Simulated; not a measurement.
# Sb2Au2Eu2Al2O2Cl2, PBE: a self-consistent calculation at fixed positions

Program: an electronic-structure code (development build), plane waves with its own PAW datasets. The cell is a stack of two films. It was generated, and needn't be a real material.

## Input

Lengths are in Å, energies in eV and positions fractional. Keys for the starting density, mixing and convergence are left out.

```yaml
crystal:
  lattice:
    - [3.874588, -0.023412, 0.070639]
    - [-0.045688, 8.203369, 0.14272]
    - [0.152439, 0.157827, 9.284023]
  atoms:
    - { symbol: Sb, position: [0.008883, 0.651815, 0.452354] }
    - { symbol: Sb, position: [0.05832, 0.150599, 0.104136] }
    - { symbol: Au, position: [0.007585, 0.145927, 0.453073] }
    - { symbol: Au, position: [0.016237, 0.630594, 0.077346] }
    - { symbol: Eu, position: [0.486114, 0.398169, 0.271155] }
    - { symbol: Eu, position: [0.500471, 0.900925, 0.261755] }
    - { symbol: Al, position: [0.354789, 0.762619, 0.706365] }
    - { symbol: Al, position: [0.863059, 0.608626, 0.85975] }
    - { symbol: O, position: [0.84892, 0.60332, 0.688385] }
    - { symbol: O, position: [0.324351, 0.712444, 0.871469] }
    - { symbol: Cl, position: [0.871408, 0.991816, 0.686327] }
    - { symbol: Cl, position: [0.323269, 0.361331, 0.84665] }
kpoints:
  mp_grid: { grid: [5, 3, 2], shift: [0.0, 0.0, 0.5] }
magnetization:
  spin_polarized: false
scf:
  occupations: { method: fermi_dirac }
  lower_state_search: "off"
hamiltonian:
  pseudopotentials: { kind: paw }
  xc: pbe
basis:
  ecutwfc: 420
```

## Result

- Free energy: -61159.8720 eV per cell, -5096.6560 eV per atom (its zero depends on the PAW datasets)
- Energy extrapolated to zero smearing: -61159.0057 eV per cell
- Valence electrons: 134
- k-points at the start of the run: 15
- Spin: not polarised

Electrons near each atom are the smooth valence density's integral over a sphere (radii in Å: Sb 1.40, Au 1.40, Eu 1.40, Al 1.40, O 0.95, Cl 1.28). The spheres may overlap, only waves up to 11 Å⁻¹ are summed, and the values aren't ionic charges.

| Atom | Electrons |
|---|---|
| Sb 1 | 13.06 |
| Sb 2 | 13.04 |
| Au 3 | 17.73 |
| Au 4 | 17.98 |
| Eu 5 | 14.69 |
| Eu 6 | 14.71 |
| Al 7 | 3.19 |
| Al 8 | 3.88 |
| O 9 | 5.78 |
| O 10 | 5.85 |
| Cl 11 | 6.19 |
| Cl 12 | 6.15 |

Long-wave Fourier components of the smooth valence density, as its integral over the cell times exp(-iG·r), in electrons:

| h k l | d, Å | Re | Im |
|---|---|---|---|
| 0 0 1 | 9.275 | -2.85 | -32.2 |
| 0 1 0 | 8.199 | -6.49 | 7.00 |
| 0 1 1 | 6.252 | -18.8 | 1.58 |
| 0 1 -1 | 6.040 | -2.85 | 9.81 |
| 0 0 2 | 4.638 | -2.21 | -0.02 |
| 0 2 0 | 4.100 | -4.73 | -29.3 |
| 0 1 2 | 4.098 | 1.61 | -4.10 |
| 0 1 -2 | 3.978 | -4.22 | 2.57 |
| 1 0 0 | 3.873 | 27.3 | -8.75 |
| 0 2 1 | 3.799 | 2.04 | 0.25 |
| 0 2 -1 | 3.703 | -7.52 | 3.38 |
| 1 0 1 | 3.619 | -9.56 | -5.05 |
| 1 0 -1 | 3.530 | -1.18 | -15.0 |
| 1 -1 0 | 3.519 | 4.14 | 1.44 |

This state isn't known to be the ground state.
